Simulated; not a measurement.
# BiN2Th2, a composed functional: a self-consistent calculation at fixed positions

Program: an electronic-structure code (development build), plane waves with its own PAW datasets. The cell is strained, with displaced atoms. It was generated, and needn't be a real material.

## Input

Lengths are in Å, energies in eV and positions fractional. Keys for the starting density, mixing and convergence are left out.

```yaml
crystal:
  lattice:
    - [0.041281, 4.119712, -0.049118]
    - [4.109982, 0.041281, -0.082101]
    - [2.212836, 2.162582, -6.974499]
  atoms:
    - { symbol: Bi, position: [0.024433, 0.992568, 0.991619] }
    - { symbol: "N", position: [0.256813, 0.778901, 0.494872] }
    - { symbol: "N", position: [0.731415, 0.250192, 0.518063] }
    - { symbol: Th, position: [0.366616, 0.357386, 0.307933] }
    - { symbol: Th, position: [0.719808, 0.690585, 0.668188] }
kpoints:
  mp_grid: { grid: [3, 3, 2], shift: [0, 0, 0] }
magnetization:
  spin_polarized: false
scf:
  occupations: { method: fermi_dirac }
hamiltonian:
  pseudopotentials: { kind: paw }
  xc:
    exchange: pbe
    correlation: pbe
    exx: [{ coeff: 0.202, omega: 0.588 }, { coeff: 0.096 }]
basis:
  ecutwfc: 420
```

## Result

The hybrid ran on the mesh above. Its free energy and density were then corrected to a 5×5×3 mesh, by adding the change that a PBE run showed between the two meshes.

- Free energy: -39641.0844 eV per cell, -7928.2169 eV per atom (its zero depends on the PAW datasets)
- Valence electrons: 49
- k-points at the start of the run: 10
- Spin: not polarised

Electrons near each atom are the smooth valence density's integral over a sphere (radii in Å: Bi 1.40, N 1.02, Th 1.40). The spheres may overlap, only waves up to 11 Å⁻¹ are summed, and the values aren't ionic charges.

| Atom | Electrons |
|---|---|
| Bi 1 | 12.90 |
| N 2 | 4.97 |
| N 3 | 4.94 |
| Th 4 | 8.50 |
| Th 5 | 8.73 |

Long-wave Fourier components of the smooth valence density, as the integral over the cell of the density times exp(-iG·r), in electrons:

| h k l | d, Å | Re | Im |
|---|---|---|---|
| 0 0 1 | 6.903 | -4.50 | 0.52 |
| 0 1 1 | 3.980 | 3.24 | 1.52 |
| 1 0 1 | 3.972 | 2.92 | 0.38 |
| 1 0 0 | 3.922 | 4.34 | -0.11 |
| 0 1 0 | 3.895 | 5.11 | 1.33 |
| 0 0 2 | 3.452 | 10.6 | -0.66 |
| 0 1 2 | 3.126 | 16.0 | 1.29 |
| 1 0 2 | 3.105 | 16.6 | -1.43 |
| 1 0 -1 | 3.034 | 16.3 | -4.19 |
| 0 1 -1 | 3.006 | 14.2 | -1.68 |
| 1 1 1 | 2.937 | 7.63 | -2.25 |
| 1 -1 0 | 2.880 | 7.56 | -3.26 |
| 1 1 2 | 2.747 | 11.9 | -0.35 |
| 1 -1 -1 | 2.669 | 10.1 | -0.10 |

This state isn't known to be the ground state.
